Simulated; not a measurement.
# Ho2Au2Ge2, a composed functional: a self-consistent calculation at fixed positions

Program: an electronic-structure code (development build), plane waves with its own PAW datasets. The cell is a slab in vacuum. It was generated, and needn't be a real material.

## Input

Lengths are in Å, energies in eV and positions fractional. Keys for the starting density, mixing and convergence are left out.

```yaml
crystal:
  lattice:
    - [8.387585, 0.0, 0.0]
    - [-1.165057, -4.251813, 0.0]
    - [0.0, 0.0, 12.426507]
  atoms:
    - { symbol: Ho, position: [0.129861, 0.703437, 0.198958] }
    - { symbol: Ho, position: [0.517807, 0.906027, 0.062423] }
    - { symbol: Au, position: [0.430831, 0.356188, 0.208923] }
    - { symbol: Au, position: [0.890928, 0.086772, 0.164836] }
    - { symbol: Ge, position: [0.753282, 0.52982, 0.10119] }
    - { symbol: Ge, position: [0.217378, 0.250054, 0.057041] }
kpoints:
  mp_grid: { grid: [3, 4, 1], shift: [0.0, 0.0, 0.0] }
magnetization:
  spin_polarized: false
scf:
  occupations: { method: fermi_dirac }
  lower_state_search: "off"
hamiltonian:
  pseudopotentials: { kind: paw }
  xc: { exchange: { pbe: 0.16, slater: 0.84 }, correlation: pbe }
basis:
  ecutwfc: 420
```

## Result

- Free energy: -56194.6598 eV per cell, -9365.7766 eV per atom (its zero depends on the PAW datasets)
- Energy extrapolated to zero smearing: -56193.9472 eV per cell
- Valence electrons: 108
- k-points at the start of the run: 7
- Spin: not polarised

Electrons near each atom are the smooth valence density's integral over a sphere (radii in Å: Ho 1.40, Au 1.40, Ge 1.40). The spheres may overlap, only waves up to 11 Å⁻¹ are summed, and the values aren't ionic charges.

| Atom | Electrons |
|---|---|
| Ho 1 | 18.92 |
| Ho 2 | 18.92 |
| Au 3 | 17.81 |
| Au 4 | 17.86 |
| Ge 5 | 12.86 |
| Ge 6 | 12.79 |

Long-wave Fourier components of the smooth valence density, as its integral over the cell times exp(-iG·r), in electrons:

| h k l | d, Å | Re | Im |
|---|---|---|---|
| 0 0 1 | 12.427 | 63.0 | -73.6 |
| 1 0 0 | 8.089 | -5.34 | -7.85 |
| 1 0 1 | 6.779 | -14.1 | -2.67 |
| 1 0 -1 | 6.779 | -1.07 | 2.15 |
| 0 0 2 | 6.213 | -11.2 | -67.9 |
| 1 0 2 | 4.928 | -10.3 | 6.68 |
| 1 0 -2 | 4.928 | -16.0 | 7.44 |
| 1 -1 0 | 4.255 | 4.14 | 1.59 |
| 0 1 0 | 4.252 | 1.12 | -3.87 |
| 0 0 3 | 4.142 | -30.4 | -16.5 |
| 2 0 0 | 4.045 | 5.19 | 1.65 |
| 1 -1 1 | 4.026 | -1.43 | 2.43 |
| 1 -1 -1 | 4.026 | 4.67 | 8.95 |
| 0 1 1 | 4.023 | 3.70 | 1.36 |

This state isn't known to be the ground state.
